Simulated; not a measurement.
# Rh2Si2Er2, r2SCAN: a self-consistent calculation at fixed positions

Program: an electronic-structure code (development build), plane waves with its own PAW datasets. The cell is a known structure type with other elements put in, then strained and with its atoms displaced. It was generated, and needn't be a real material.

## Input

Lengths are in Å, energies in eV and positions fractional. Keys for the starting density, mixing and convergence are left out.

```yaml
crystal:
  lattice:
    - [4.151706, -0.002325, 0.005739]
    - [-2.077866, 3.625118, -0.006766]
    - [0.010204, -0.007998, 7.392619]
  atoms:
    - { symbol: Rh, position: [0.341219, 0.673377, 0.24959] }
    - { symbol: Rh, position: [0.675394, 0.342028, 0.750182] }
    - { symbol: Si, position: [0.342602, 0.676401, 0.751845] }
    - { symbol: Si, position: [0.658077, 0.332099, 0.245067] }
    - { symbol: Er, position: [0.99875, 0.98846, 0.991265] }
    - { symbol: Er, position: [0.020722, 0.012389, 0.506277] }
kpoints:
  mp_grid: { grid: [5, 5, 3], shift: [0.5, 0.5, 0.5] }
magnetization:
  spin_polarized: false
scf:
  occupations: { method: fermi_dirac, width: 0.0405 }
  lower_state_search: standard
hamiltonian:
  pseudopotentials: { kind: paw }
  xc: r2scan
basis:
  ecutwfc: 500
```

## Result

- Free energy: -38307.1101 eV per cell, -6384.5184 eV per atom (its zero depends on the PAW datasets)
- Energy extrapolated to zero smearing: -38307.0088 eV per cell
- Valence electrons: 86
- k-points at the start of the run: 38
- Spin: not polarised

Electrons near each atom are the smooth valence density's integral over a sphere (radii in Å: Rh 1.40, Si 1.40, Er 1.40). The spheres may overlap, only waves up to 11 Å⁻¹ are summed, and the values aren't ionic charges.

| Atom | Electrons |
|---|---|
| Rh 1 | 16.51 |
| Rh 2 | 16.56 |
| Si 3 | 3.67 |
| Si 4 | 3.61 |
| Er 5 | 20.03 |
| Er 6 | 20.01 |

Long-wave Fourier components of the smooth valence density, as the integral over the cell of the density times exp(-iG·r), in electrons:

| h k l | d, Å | Re | Im |
|---|---|---|---|
| 0 0 1 | 7.393 | 0.19 | 1.91 |
| 0 0 2 | 3.696 | 4.04 | 0.40 |
| 0 1 0 | 3.624 | 18.3 | 0.58 |
| 1 -1 0 | 3.604 | 18.5 | -1.88 |
| 1 0 0 | 3.601 | 18.1 | -1.34 |
| 0 1 -1 | 3.257 | -17.5 | 1.76 |
| 0 1 1 | 3.251 | 17.4 | 2.83 |
| 1 -1 1 | 3.244 | 17.6 | 1.10 |
| 1 0 1 | 3.239 | -17.5 | 4.58 |
| 1 0 -1 | 3.236 | 17.6 | -0.36 |
| 1 -1 -1 | 3.235 | -17.7 | -1.49 |
| 0 1 -2 | 2.591 | 36.1 | -0.98 |
| 1 -1 2 | 2.585 | 35.8 | -1.12 |
| 0 1 2 | 2.585 | 35.7 | -0.11 |

This state isn't known to be the ground state. Spin polarisation was switched off, and a magnetic state may lie much lower.
